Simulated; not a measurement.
# Cl6CaCd, r2SCAN: a self-consistent calculation at fixed positions

Program: an electronic-structure code (development build), plane waves with its own PAW datasets. The cell is a known structure type with other elements put in, then strained and with its atoms displaced. It was generated, and needn't be a real material.

## Input

Lengths are in Å, energies in eV and positions fractional. Keys for the starting density, mixing and convergence are left out.

```yaml
crystal:
  lattice:
    - [0.002147, 5.096327, 5.11453]
    - [5.101422, 0.002923, 5.113754]
    - [5.110301, 5.10443, -0.005956]
  atoms:
    - { symbol: Cl, position: [0.784613, 0.211637, 0.269861] }
    - { symbol: Cl, position: [0.243065, 0.74453, 0.261793] }
    - { symbol: Cl, position: [0.245594, 0.716246, 0.776869] }
    - { symbol: Cl, position: [0.712116, 0.256238, 0.760336] }
    - { symbol: Cl, position: [0.23156, 0.271572, 0.739513] }
    - { symbol: Cl, position: [0.745805, 0.729694, 0.251787] }
    - { symbol: Ca, position: [0.474071, 0.501681, 0.515174] }
    - { symbol: Cd, position: [0.989465, 0.971751, 0.026036] }
kpoints:
  mp_grid: { grid: [3, 3, 3], shift: [0.5, 0.5, 0.5] }
magnetization:
  spin_polarized: false
scf:
  occupations: { method: fermi_dirac }
  lower_state_search: "off"
hamiltonian:
  pseudopotentials: { kind: paw }
  xc: r2scan
basis:
  ecutwfc: 500
```

## Result

- Free energy: -16599.7022 eV per cell, -2074.9628 eV per atom (its zero depends on the PAW datasets)
- Energy extrapolated to zero smearing: -16599.5074 eV per cell
- Valence electrons: 72
- k-points at the start of the run: 14
- Spin: not polarised

Electrons near each atom are the smooth valence density's integral over a sphere (radii in Å: Cl 1.28, Ca 1.40, Cd 1.40). The spheres may overlap, only waves up to 11 Å⁻¹ are summed, and the values aren't ionic charges.

| Atom | Electrons |
|---|---|
| Cl 1 | 6.13 |
| Cl 2 | 6.19 |
| Cl 3 | 6.18 |
| Cl 4 | 6.13 |
| Cl 5 | 6.14 |
| Cl 6 | 6.17 |
| Ca 7 | 8.80 |
| Cd 8 | 18.62 |

Long-wave Fourier components of the smooth valence density, as its integral over the cell times exp(-iG·r), in electrons:

| h k l | d, Å | Re | Im |
|---|---|---|---|
| 0 0 1 | 5.906 | 8.96 | -2.13 |
| 1 1 1 | 5.897 | 7.02 | 0.85 |
| 1 0 0 | 5.893 | 10.3 | -0.44 |
| 0 1 0 | 5.892 | 7.31 | 3.25 |
| 1 1 0 | 5.117 | 34.8 | 7.50 |
| 0 1 1 | 5.105 | 35.5 | -2.03 |
| 1 0 1 | 5.099 | 35.1 | -3.47 |
| 1 0 -1 | 3.616 | 11.9 | 6.07 |
| 0 1 -1 | 3.614 | 11.3 | 8.41 |
| 1 2 1 | 3.612 | 12.5 | 2.07 |
| 1 1 2 | 3.611 | 12.7 | 0.90 |
| 2 1 1 | 3.610 | 12.5 | -0.54 |
| 1 -1 0 | 3.604 | 12.9 | 1.59 |
| 1 1 -1 | 3.087 | 9.18 | 4.36 |

This state isn't known to be the ground state.
